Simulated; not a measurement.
# CrO2Cu, BLYP: a self-consistent calculation at fixed positions

Program: an electronic-structure code (development build), plane waves with its own PAW datasets. The cell is a slab in vacuum. It was generated, and needn't be a real material.

## Input

Lengths are in Å, energies in eV and positions fractional. Keys for the starting density, mixing and convergence are left out.

```yaml
crystal:
  lattice:
    - [2.884576, 0.0, 0.0]
    - [-1.349229, 5.765651, 0.0]
    - [0.0, 0.0, 19.16117871]
  atoms:
    - { symbol: Cr, position: [0.728397, 0.460301, 0.49202625] }
    - { symbol: O, position: [0.140142, 0.372988, 0.44360528] }
    - { symbol: O, position: [0.275544, 0.635474, 0.53647763] }
    - { symbol: Cu, position: [0.453479, 0.966363, 0.55639472] }
kpoints:
  mp_grid: { grid: [6, 3, 1], shift: [0.5, 0.0, 0.0] }
magnetization:
  spin_polarized: false
scf:
  occupations: { method: fermi_dirac }
  lower_state_search: "off"
hamiltonian:
  pseudopotentials: { kind: paw }
  xc: blyp
efield:
  axis: 3
  dipole_correction: true
  amplitude: 0.045
basis:
  ecutwfc: 420
```

## Result

- Free energy: -11155.6920 eV per cell, -2788.9230 eV per atom (its zero depends on the PAW datasets)
- Energy extrapolated to zero smearing: -11155.6067 eV per cell
- Valence electrons: 45
- k-points at the start of the run: 9
- Spin: not polarised

Electrons near each atom are the smooth valence density's integral over a sphere (radii in Å: Cr 1.40, O 0.95, Cu 1.40). The spheres may overlap, only waves up to 11 Å⁻¹ are summed, and the values aren't ionic charges.

| Atom | Electrons |
|---|---|
| Cr 1 | 14.48 |
| O 2 | 5.69 |
| O 3 | 5.64 |
| Cu 4 | 18.19 |

Long-wave Fourier components of the smooth valence density, as its integral over the cell times exp(-iG·r), in electrons:

| h k l | d, Å | Re | Im |
|---|---|---|---|
| 0 0 1 | 19.161 | -42.8 | 5.11 |
| 0 0 2 | 9.581 | 36.8 | -9.41 |
| 0 0 3 | 6.387 | -28.0 | 12.3 |
| 0 1 0 | 5.766 | -2.32 | 0.81 |
| 0 1 1 | 5.521 | -0.81 | 6.19 |
| 0 1 -1 | 5.521 | 6.69 | -7.67 |
| 0 1 2 | 4.940 | 2.29 | -12.2 |
| 0 1 -2 | 4.940 | -11.6 | 13.3 |
| 0 0 4 | 4.790 | 17.9 | -13.4 |
| 0 1 3 | 4.280 | -2.02 | 16.4 |
| 0 1 -3 | 4.280 | 16.3 | -16.7 |
| 0 0 5 | 3.832 | -8.10 | 12.7 |
| 0 1 4 | 3.684 | 0.26 | -18.3 |
| 0 1 -4 | 3.684 | -20.1 | 17.7 |

This state isn't known to be the ground state.
